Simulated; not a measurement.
# Co2Tb2Si4, r2SCAN: a self-consistent calculation at fixed positions

Program: an electronic-structure code (development build), plane waves with its own PAW datasets. The cell is a known structure type with other elements put in, at an estimated volume. It was generated, and needn't be a real material.

## Input

Lengths are in Å, energies in eV and positions fractional. Keys for the starting density, mixing and convergence are left out.

```yaml
crystal:
  lattice:
    - [4.0152484, 0.0, 0.0]
    - [2.0076242, -8.16792988, 0.0]
    - [0.0, 0.0, -3.96893388]
  atoms:
    - { symbol: Co, position: [0.66, 0.68, 0.25] }
    - { symbol: Co, position: [0.34, 0.32, 0.75] }
    - { symbol: Tb, position: [0.102, 0.796, 0.75] }
    - { symbol: Tb, position: [0.898, 0.204, 0.25] }
    - { symbol: Si, position: [0.473, 0.054, 0.75] }
    - { symbol: Si, position: [0.527, 0.946, 0.25] }
    - { symbol: Si, position: [0.252, 0.496, 0.25] }
    - { symbol: Si, position: [0.748, 0.504, 0.75] }
kpoints:
  mp_grid: { grid: [5, 3, 5], shift: [0.0, 0.0, 0.5] }
magnetization:
  spin_polarized: false
scf:
  occupations: { method: gaussian, width: 0.118 }
  lower_state_search: standard
hamiltonian:
  pseudopotentials: { kind: paw }
  xc: r2scan
basis:
  ecutwfc: 500
```

## Result

- Free energy: -32725.7564 eV per cell, -4090.7195 eV per atom (its zero depends on the PAW datasets)
- Energy extrapolated to zero smearing: -32725.7368 eV per cell
- Valence electrons: 88
- k-points at the start of the run: 24
- Spin: not polarised

Electrons near each atom are the smooth valence density's integral over a sphere (radii in Å: Co 1.39, Tb 1.40, Si 1.40). The spheres may overlap, only waves up to 11 Å⁻¹ are summed, and the values aren't ionic charges.

| Atom | Electrons |
|---|---|
| Co 1 | 17.06 |
| Co 2 | 17.06 |
| Tb 3 | 16.85 |
| Tb 4 | 16.85 |
| Si 5 | 4.08 |
| Si 6 | 4.08 |
| Si 7 | 3.44 |
| Si 8 | 3.44 |

Long-wave Fourier components of the smooth valence density, as its integral over the cell times exp(-iG·r), in electrons:

| h k l | d, Å | Re | Im |
|---|---|---|---|
| 0 1 0 | 8.168 | -4.21 | 0.00 |
| 0 2 0 | 4.084 | -34.8 | 0.00 |
| 1 0 0 | 3.899 | 2.94 | 0.00 |
| 1 1 0 | 3.899 | 2.94 | 0.00 |
| 0 1 1 | 3.570 | 0.87 | 0.00 |
| 0 1 -1 | 3.570 | -0.87 | 0.00 |
| 1 2 0 | 3.232 | 15.4 | 0.00 |
| 1 -1 0 | 3.232 | 15.4 | 0.00 |
| 0 2 1 | 2.846 | -29.8 | 0.00 |
| 0 2 -1 | 2.846 | 29.8 | 0.00 |
| 1 0 1 | 2.781 | 32.1 | 0.00 |
| 1 0 -1 | 2.781 | -32.1 | 0.00 |
| 1 1 1 | 2.781 | -32.1 | 0.00 |
| 1 1 -1 | 2.781 | 32.1 | 0.00 |

This state isn't known to be the ground state.
